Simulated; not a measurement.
# CaPdSn3Ge, a composed functional: a self-consistent calculation at fixed positions

Program: an electronic-structure code (development build), plane waves with its own PAW datasets. The cell is a crystal's, with a point defect. It was generated, and needn't be a real material.

## Input

Lengths are in Å, energies in eV and positions fractional. Keys for the starting density, mixing and convergence are left out.

```yaml
crystal:
  lattice:
    - [-0.024235, 4.971167, -0.087275]
    - [5.021598, -0.024235, 0.011248]
    - [2.485496, 2.575773, -5.873154]
  atoms:
    - { symbol: Ca, position: [0.021088, 0.987743, 0.995921] }
    - { symbol: Pd, position: [0.655486, 0.631836, 0.708149] }
    - { symbol: Sn, position: [0.714487, 0.228532, 0.514625] }
    - { symbol: Sn, position: [0.242821, 0.717915, 0.529957] }
    - { symbol: Sn, position: [0.415549, 0.428035, 0.16199] }
    - { symbol: Ge, position: [0.542702, 0.061085, 0.907924] }
kpoints:
  mp_grid: { grid: [4, 4, 3], shift: [0.5, 0.0, 0.0] }
magnetization:
  spin_polarized: false
scf:
  occupations: { method: fermi_dirac }
  lower_state_search: "off"
hamiltonian:
  pseudopotentials: { kind: paw }
  xc:
    exchange: { pbe: { weight: 1.0, kappa: 1.084, mu: 0.162 } }
    correlation: lyp
basis:
  ecutwfc: 420
```

## Result

- Free energy: -30919.9538 eV per cell, -5153.3256 eV per atom (its zero depends on the PAW datasets)
- Energy extrapolated to zero smearing: -30919.9059 eV per cell
- Valence electrons: 84
- k-points at the start of the run: 24
- Spin: not polarised

Electrons near each atom are the smooth valence density's integral over a sphere (radii in Å: Ca 1.40, Pd 1.40, Sn 1.40, Ge 1.40). The spheres may overlap, only waves up to 11 Å⁻¹ are summed, and the values aren't ionic charges.

| Atom | Electrons |
|---|---|
| Ca 1 | 8.65 |
| Pd 2 | 17.44 |
| Sn 3 | 12.41 |
| Sn 4 | 12.23 |
| Sn 5 | 12.25 |
| Ge 6 | 13.41 |

Long-wave Fourier components of the smooth valence density, as its integral over the cell times exp(-iG·r), in electrons:

| h k l | d, Å | Re | Im |
|---|---|---|---|
| 0 0 1 | 5.832 | -2.66 | 15.7 |
| 1 0 1 | 4.630 | -20.2 | -10.6 |
| 0 1 0 | 4.619 | -2.13 | 2.26 |
| 0 1 1 | 4.605 | 1.55 | -3.69 |
| 1 0 0 | 4.515 | -23.4 | 8.66 |
| 1 -1 0 | 3.549 | -0.57 | -3.14 |
| 1 1 1 | 3.515 | -0.15 | -2.34 |
| 1 0 2 | 3.116 | 6.70 | -4.53 |
| 0 1 -1 | 3.081 | 22.6 | -10.3 |
| 1 -1 1 | 3.070 | 17.7 | -5.07 |
| 0 1 2 | 3.068 | 25.4 | 12.3 |
| 1 1 2 | 3.040 | 14.0 | -0.25 |
| 1 0 -1 | 3.011 | 10.6 | 2.15 |
| 1 -1 -1 | 2.995 | 11.9 | 1.28 |

This state isn't known to be the ground state.
